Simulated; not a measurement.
# Sc2Br2N2F, r2SCAN: a self-consistent calculation at fixed positions

Program: an electronic-structure code (development build), plane waves with its own PAW datasets. The cell is a crystal's, with a point defect. It was generated, and needn't be a real material.

## Input

Lengths are in Å, energies in eV and positions fractional. Keys for the starting density, mixing and convergence are left out.

```yaml
crystal:
  lattice:
    - [4.137211, -0.082586, -0.011941]
    - [-0.082586, 4.122949, 0.010855]
    - [-0.02044, 0.018581, 7.147904]
  atoms:
    - { symbol: Sc, position: [0.93617, 0.502321, 0.187361] }
    - { symbol: Sc, position: [0.524321, 0.035152, 0.856699] }
    - { symbol: Br, position: [0.023192, 0.467193, 0.599872] }
    - { symbol: Br, position: [0.468525, 0.068625, 0.38275] }
    - { symbol: "N", position: [0.992461, 0.961259, 0.984651] }
    - { symbol: "N", position: [0.476819, 0.469409, 0.013179] }
    - { symbol: F, position: [0.512929, 0.492148, 0.519853] }
kpoints:
  mp_grid: { grid: [4, 5, 3], shift: [0.5, 0.5, 0.5] }
magnetization:
  spin_polarized: false
scf:
  occupations: { method: fermi_dirac }
  lower_state_search: "off"
hamiltonian:
  pseudopotentials: { kind: paw }
  xc: r2scan
total_charge: 1
basis:
  ecutwfc: 500
```

## Result

- Free energy: -11452.7574 eV per cell, -1636.1082 eV per atom (its zero depends on the PAW datasets)
- Energy extrapolated to zero smearing: -11452.6700 eV per cell
- Valence electrons: 52
- k-points at the start of the run: 30
- Spin: not polarised

Electrons near each atom are the smooth valence density's integral over a sphere (radii in Å: Sc 1.40, Br 1.40, N 1.02, F 0.96). The spheres may overlap, only waves up to 11 Å⁻¹ are summed, and the values aren't ionic charges.

| Atom | Electrons |
|---|---|
| Sc 1 | 9.14 |
| Sc 2 | 9.36 |
| Br 3 | 5.99 |
| Br 4 | 6.08 |
| N 5 | 4.51 |
| N 6 | 4.54 |
| F 7 | 6.69 |

Long-wave Fourier components of the smooth valence density, as its integral over the cell times exp(-iG·r), in electrons:

| h k l | d, Å | Re | Im |
|---|---|---|---|
| 0 0 1 | 7.148 | 3.34 | -0.97 |
| 1 0 0 | 4.135 | -6.41 | 2.81 |
| 0 1 0 | 4.120 | -6.42 | -4.35 |
| 1 0 -1 | 3.588 | 2.09 | 8.67 |
| 0 1 1 | 3.578 | 8.16 | 8.69 |
| 0 0 2 | 3.574 | 8.31 | 0.82 |
| 1 0 1 | 3.570 | 4.94 | -4.90 |
| 0 1 -1 | 3.562 | 7.06 | -6.20 |
| 1 -1 0 | 2.979 | -4.63 | -5.12 |
| 1 1 0 | 2.862 | -4.58 | 2.24 |
| 1 -1 -1 | 2.757 | 1.89 | -2.01 |
| 1 -1 1 | 2.742 | -4.40 | 0.09 |
| 1 0 -2 | 2.711 | -7.70 | 9.50 |
| 0 1 2 | 2.707 | -0.98 | 15.9 |

This state isn't known to be the ground state.
